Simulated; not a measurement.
# Eu2O4V, PBE +U: a self-consistent calculation at fixed positions

Program: an electronic-structure code (development build), plane waves with its own PAW datasets. The cell matches entry 1521813 of the Crystallography Open Database, at 0.999 times its volume per atom.

## Input

Lengths are in Å, energies in eV and positions fractional. Keys for the starting density, mixing and convergence are left out.

```yaml
crystal:
  lattice:
    - [-1.92712194, 1.92712194, 6.1514336]
    - [1.92712194, -1.92712194, 6.1514336]
    - [1.92712194, 1.92712194, -6.1514336]
  atoms:
    - { symbol: Eu, position: [0.356, 0.356, 0.0], spin: 7.0 }
    - { symbol: Eu, position: [0.644, 0.644, 0.0], spin: 7.0 }
    - { symbol: O, position: [0.5, 0.0, 0.5], spin: 0.0 }
    - { symbol: O, position: [0.0, 0.5, 0.5], spin: 0.0 }
    - { symbol: V, position: [0.0, 0.0, 0.0], spin: 2.0 }
    - { symbol: O, position: [0.166, 0.166, 0.0], spin: 0.0 }
    - { symbol: O, position: [0.834, 0.834, 0.0], spin: 0.0 }
kpoints:
  mp_grid: { grid: [5, 5, 7], shift: [0.5, 0.5, 0.0] }
magnetization:
  spin_polarized: true
scf:
  occupations: { method: fermi_dirac }
  lower_state_search: full
hamiltonian:
  pseudopotentials: { kind: paw }
  xc: pbe
  hubbard:
    projectors: all-electron-ortho-atomic
    sites:
      - { species: Eu, l: f, u_eff: 2.14 }
      - { species: V, l: d, u_eff: 6.83 }
basis:
  ecutwfc: 420
```

## Result

- Free energy: -22719.5523 eV per cell, -3245.6503 eV per atom (its zero depends on the PAW datasets)
- Energy extrapolated to zero smearing: -22719.4890 eV per cell
- Valence electrons: 71
- k-points at the start of the run: 88 (the crystal's symmetry wasn't imposed)
- Spin: collinear
- Total spin moment of the cell: about 11.0 μB

Electrons near each atom are the smooth valence density's integral over a sphere (radii in Å: Eu 1.40, O 0.95, V 1.40). The spheres may overlap, only waves up to 11 Å⁻¹ are summed, and the values aren't ionic charges. The spin moments are the program's own, from other spheres that don't overlap.

| Atom | Electrons | Spin moment, μB |
|---|---|---|
| Eu 1 | 14.75 | 6.29 |
| Eu 2 | 14.75 | 6.29 |
| O 3 | 5.82 | -0.02 |
| O 4 | 5.82 | -0.02 |
| V 5 | 13.23 | -1.49 |
| O 6 | 5.67 | -0.06 |
| O 7 | 5.67 | -0.06 |

Long-wave Fourier components of the smooth valence density, as its integral over the cell times exp(-iG·r), in electrons:

| h k l | d, Å | Re | Im |
|---|---|---|---|
| 1 1 -1 | 6.151 | 10.3 | 0.00 |
| 1 0 -1 | 3.678 | 0.45 | 0.00 |
| 0 1 0 | 3.678 | 0.45 | 0.00 |
| 0 1 -1 | 3.678 | 0.45 | 0.00 |
| 1 0 0 | 3.678 | 0.45 | 0.00 |
| 2 2 -2 | 3.076 | -4.78 | 0.00 |
| 1 2 -2 | 2.808 | 15.7 | 0.00 |
| 1 2 -1 | 2.808 | 15.7 | 0.00 |
| 2 1 -2 | 2.808 | 15.7 | 0.00 |
| 2 1 -1 | 2.808 | 15.7 | 0.00 |
| 0 0 1 | 2.725 | 25.4 | 0.00 |
| 1 -1 0 | 2.725 | 25.4 | 0.00 |
| 0 2 -1 | 2.492 | -8.49 | 0.00 |
| 1 1 -2 | 2.492 | -8.49 | 0.00 |

This state isn't known to be the ground state.
